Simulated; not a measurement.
# Gd2Mo2C3, LDA: a self-consistent calculation at fixed positions

Program: an electronic-structure code (development build), plane waves with its own PAW datasets. The cell is strained, with displaced atoms. It was generated, and needn't be a real material.

## Input

Lengths are in Å, energies in eV and positions fractional. Keys for the starting density, mixing and convergence are left out.

```yaml
crystal:
  lattice:
    - [0.024215, 3.405701, -0.013226]
    - [6.029696, -1.660045, 0.014948]
    - [2.292279, 0.037147, -5.282384]
  atoms:
    - { symbol: Gd, position: [0.375781, 0.778988, 0.8277] }
    - { symbol: Gd, position: [0.586753, 0.209408, 0.18654] }
    - { symbol: Mo, position: [0.153884, 0.320942, 0.6689] }
    - { symbol: Mo, position: [0.829799, 0.693822, 0.323404] }
    - { symbol: C, position: [0.256536, 0.496883, 0.254435] }
    - { symbol: C, position: [0.801548, 0.50773, 0.725076] }
    - { symbol: C, position: [0.970716, 0.984005, 0.034327] }
kpoints:
  mp_grid: { grid: [6, 3, 4], shift: [0.5, 0.0, 0.5] }
magnetization:
  spin_polarized: false
scf:
  occupations: { method: fermi_dirac }
  lower_state_search: "off"
hamiltonian:
  pseudopotentials: { kind: paw }
  xc: lda
basis:
  ecutwfc: 420
```

## Result

- Free energy: -28656.5215 eV per cell, -4093.7888 eV per atom (its zero depends on the PAW datasets)
- Energy extrapolated to zero smearing: -28655.7371 eV per cell
- Valence electrons: 76
- k-points at the start of the run: 36
- Spin: not polarised

Electrons near each atom are the smooth valence density's integral over a sphere (radii in Å: Gd 1.40, Mo 1.40, C 1.06). The spheres may overlap, only waves up to 11 Å⁻¹ are summed, and the values aren't ionic charges.

| Atom | Electrons |
|---|---|
| Gd 1 | 15.99 |
| Gd 2 | 15.96 |
| Mo 3 | 12.85 |
| Mo 4 | 13.11 |
| C 5 | 3.78 |
| C 6 | 3.86 |
| C 7 | 3.88 |

Long-wave Fourier components of the smooth valence density, as its integral over the cell times exp(-iG·r), in electrons:

| h k l | d, Å | Re | Im |
|---|---|---|---|
| 0 1 0 | 5.546 | -5.98 | 1.11 |
| 0 0 1 | 5.285 | 4.89 | -1.60 |
| 0 1 1 | 4.924 | 2.97 | -0.66 |
| 1 0 0 | 3.264 | -5.55 | -1.27 |
| 1 -1 0 | 3.246 | -5.60 | -0.11 |
| 0 1 -1 | 3.238 | 14.4 | 3.32 |
| 0 2 1 | 2.992 | -18.6 | -0.14 |
| 1 0 1 | 2.946 | 9.80 | 1.35 |
| 1 -1 -1 | 2.911 | 9.42 | 2.89 |
| 0 1 2 | 2.868 | -19.3 | 0.70 |
| 0 2 0 | 2.773 | -21.0 | -0.05 |
| 0 0 2 | 2.643 | -21.3 | -0.77 |
| 1 -1 1 | 2.641 | -24.0 | -3.01 |
| 1 0 -1 | 2.635 | -24.0 | -3.25 |

This state isn't known to be the ground state.
